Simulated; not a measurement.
# Hg2F4, r2SCAN: a self-consistent calculation at fixed positions

Program: an electronic-structure code (development build), plane waves with its own PAW datasets. The cell is a slab in vacuum. It was generated, and needn't be a real material.

## Input

Lengths are in Å, energies in eV and positions fractional. Keys for the starting density, mixing and convergence are left out.

```yaml
crystal:
  lattice:
    - [3.956928, 0.0, 0.0]
    - [2.007896, 3.402171, 0.0]
    - [0.0, 0.0, 19.963121]
  atoms:
    - { symbol: Hg, position: [0.097342, 0.195183, 0.089689] }
    - { symbol: Hg, position: [0.62407, 0.453582, 0.246914] }
    - { symbol: F, position: [0.621342, 0.430498, 0.119996] }
    - { symbol: F, position: [0.859026, 0.804957, 0.269215] }
    - { symbol: F, position: [0.8615, 0.836346, 0.036599] }
    - { symbol: F, position: [0.150716, 0.144983, 0.216547] }
kpoints:
  mp_grid: { grid: [5, 5, 1], shift: [0.5, 0.0, 0.0] }
magnetization:
  spin_polarized: false
scf:
  occupations: { method: gaussian, width: 0.0615 }
  lower_state_search: "off"
hamiltonian:
  pseudopotentials: { kind: paw }
  xc: r2scan
basis:
  ecutwfc: 500
```

## Result

- Free energy: -30888.4712 eV per cell, -5148.0785 eV per atom (its zero depends on the PAW datasets)
- Energy extrapolated to zero smearing: -30888.4712 eV per cell
- Valence electrons: 68
- k-points at the start of the run: 13
- Spin: not polarised

Electrons near each atom are the smooth valence density's integral over a sphere (radii in Å: Hg 1.40, F 0.96). The spheres may overlap, only waves up to 11 Å⁻¹ are summed, and the values aren't ionic charges.

| Atom | Electrons |
|---|---|
| Hg 1 | 18.94 |
| Hg 2 | 18.66 |
| F 3 | 6.92 |
| F 4 | 6.72 |
| F 5 | 6.64 |
| F 6 | 6.80 |

Long-wave Fourier components of the smooth valence density, as its integral over the cell times exp(-iG·r), in electrons:

| h k l | d, Å | Re | Im |
|---|---|---|---|
| 0 0 1 | 19.963 | 29.6 | -50.3 |
| 0 0 2 | 9.982 | -17.1 | -28.9 |
| 0 0 3 | 6.654 | -3.78 | 2.44 |
| 0 0 4 | 4.991 | 13.7 | -15.6 |
| 0 0 5 | 3.993 | -13.3 | -29.8 |
| 1 1 0 | 3.433 | 7.45 | -16.5 |
| 1 0 0 | 3.408 | 8.17 | 10.0 |
| 0 1 0 | 3.402 | -5.15 | -13.2 |
| 1 1 1 | 3.384 | -14.4 | -17.7 |
| 1 1 -1 | 3.384 | 13.2 | -0.07 |
| 1 0 1 | 3.359 | 19.0 | -1.93 |
| 1 0 -1 | 3.359 | 1.14 | 0.56 |
| 0 1 1 | 3.354 | -7.04 | -1.36 |
| 0 1 -1 | 3.354 | 13.5 | -17.3 |

This state isn't known to be the ground state.
